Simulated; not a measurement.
# CuN2Ga2, a composed functional: a self-consistent calculation at fixed positions

Program: an electronic-structure code (development build), plane waves with its own PAW datasets. The cell is a known structure type with other elements put in, at an estimated volume. It was generated, and needn't be a real material.

## Input

Lengths are in Å, energies in eV and positions fractional. Keys for the starting density, mixing and convergence are left out.

```yaml
crystal:
  lattice:
    - [3.67917627, 3.72900366, 0.0]
    - [3.67917627, -3.72900366, 0.0]
    - [0.0, 0.0, -3.56246279]
  atoms:
    - { symbol: Cu, position: [0.0, 0.0, 0.0] }
    - { symbol: "N", position: [0.25, 0.75, 0.0] }
    - { symbol: "N", position: [0.75, 0.25, 0.0] }
    - { symbol: Ga, position: [0.226, 0.226, 0.5] }
    - { symbol: Ga, position: [0.774, 0.774, 0.5] }
kpoints:
  mp_grid: { grid: [4, 4, 5], shift: [0.0, 0.0, 0.0] }
magnetization:
  spin_polarized: false
scf:
  occupations: { method: fermi_dirac }
  lower_state_search: "off"
hamiltonian:
  pseudopotentials: { kind: paw }
  xc: { exchange: { b88: 0.14, rpbe: 0.86 }, correlation: pbe }
basis:
  ecutwfc: 420
```

## Result

- Free energy: -14972.2897 eV per cell, -2994.4579 eV per atom (its zero depends on the PAW datasets)
- Energy extrapolated to zero smearing: -14972.2154 eV per cell
- Valence electrons: 55
- k-points at the start of the run: 21
- Spin: not polarised

Electrons near each atom are the smooth valence density's integral over a sphere (radii in Å: Cu 1.40, N 1.02, Ga 1.40). The spheres may overlap, only waves up to 11 Å⁻¹ are summed, and the values aren't ionic charges.

| Atom | Electrons |
|---|---|
| Cu 1 | 19.35 |
| N 2 | 4.38 |
| N 3 | 4.38 |
| Ga 4 | 11.57 |
| Ga 5 | 11.57 |

Long-wave Fourier components of the smooth valence density, as its integral over the cell times exp(-iG·r), in electrons:

| h k l | d, Å | Re | Im |
|---|---|---|---|
| 0 1 0 | 5.238 | 20.5 | 0.00 |
| 1 0 0 | 5.238 | 20.5 | 0.00 |
| 1 -1 0 | 3.729 | 27.9 | 0.00 |
| 1 1 0 | 3.679 | 4.54 | 0.00 |
| 0 0 1 | 3.562 | 3.60 | 0.00 |
| 0 1 1 | 2.946 | 11.6 | 0.00 |
| 0 1 -1 | 2.946 | 11.6 | 0.00 |
| 1 0 1 | 2.946 | 11.6 | 0.00 |
| 1 0 -1 | 2.946 | 11.6 | 0.00 |
| 0 2 0 | 2.619 | -8.15 | 0.00 |
| 2 0 0 | 2.619 | -8.15 | 0.00 |
| 1 -1 1 | 2.576 | -8.75 | 0.00 |
| 1 -1 -1 | 2.576 | -8.75 | 0.00 |
| 1 1 1 | 2.559 | 34.5 | 0.00 |

This state isn't known to be the ground state.
